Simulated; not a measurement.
# Y4F4Se4, PBE: a self-consistent calculation at fixed positions

Program: an electronic-structure code (development build), plane waves with its own PAW datasets. The cell is a known structure type with other elements put in, at an estimated volume. It was generated, and needn't be a real material.

## Input

Lengths are in Å, energies in eV and positions fractional. Keys for the starting density, mixing and convergence are left out.

```yaml
crystal:
  lattice:
    - [4.183828, 0.0, 0.0]
    - [-2.091914, 3.623302, 0.0]
    - [0.0, 0.0, 17.215315]
  atoms:
    - { symbol: "Y", position: [0.3333, 0.6667, 0.25] }
    - { symbol: "Y", position: [0.6666, 0.3333, 0.75] }
    - { symbol: F, position: [0.3333, 0.6667, 0.75] }
    - { symbol: F, position: [0.6666, 0.3333, 0.25] }
    - { symbol: Se, position: [0.3333, 0.6667, 0.08523] }
    - { symbol: Se, position: [0.6666, 0.3333, 0.58523] }
    - { symbol: Se, position: [0.3333, 0.6667, 0.41477] }
    - { symbol: Se, position: [0.6667, 0.3334, 0.91477] }
    - { symbol: F, position: [0.0, 0.0, 0.25] }
    - { symbol: F, position: [0.0, 0.0, 0.75] }
    - { symbol: "Y", position: [0.0, 0.0, 0.0] }
    - { symbol: "Y", position: [0.0, 0.0, 0.5] }
kpoints:
  mp_grid: { grid: [5, 5, 1], shift: [0.0, 0.0, 0.5] }
magnetization:
  spin_polarized: false
scf:
  occupations: { method: cold, width: 0.0149 }
  lower_state_search: "off"
hamiltonian:
  pseudopotentials: { kind: paw }
  xc: pbe
basis:
  ecutwfc: 420
```

## Result

- Free energy: -40527.3871 eV per cell, -3377.2823 eV per atom (its zero depends on the PAW datasets)
- Energy extrapolated to zero smearing: -40527.3871 eV per cell
- Valence electrons: 136
- k-points at the start of the run: 13
- Spin: not polarised

Electrons near each atom are the smooth valence density's integral over a sphere (radii in Å: Y 1.40, F 0.96, Se 1.40). The spheres may overlap, only waves up to 11 Å⁻¹ are summed, and the values aren't ionic charges.

| Atom | Electrons |
|---|---|
| Y 1 | 8.65 |
| Y 2 | 8.65 |
| F 3 | 6.72 |
| F 4 | 6.72 |
| Se 5 | 15.19 |
| Se 6 | 15.19 |
| Se 7 | 15.19 |
| Se 8 | 15.19 |
| F 9 | 6.71 |
| F 10 | 6.71 |
| Y 11 | 8.83 |
| Y 12 | 8.83 |

Long-wave Fourier components of the smooth valence density, as the integral over the cell of the density times exp(-iG·r), in electrons:

| h k l | d, Å | Re | Im |
|---|---|---|---|
| 0 0 2 | 8.608 | 1.95 | 0.00 |
| 0 0 4 | 4.304 | 25.2 | 0.00 |
| 0 1 0 | 3.623 | -12.2 | 0.00 |
| 1 0 0 | 3.623 | -12.2 | -0.01 |
| 1 -1 0 | 3.623 | -12.2 | -0.01 |
| 0 1 1 | 3.546 | 21.6 | 0.00 |
| 0 1 -1 | 3.546 | -21.7 | 0.01 |
| 1 0 1 | 3.546 | -21.6 | 0.00 |
| 1 0 -1 | 3.546 | 21.7 | 0.01 |
| 1 -1 1 | 3.546 | 21.7 | 0.01 |
| 1 -1 -1 | 3.546 | -21.7 | -0.01 |
| 0 1 2 | 3.340 | 0.41 | 0.00 |
| 0 1 -2 | 3.340 | 0.42 | 0.01 |
| 1 0 2 | 3.340 | 0.42 | 0.01 |

This state isn't known to be the ground state.
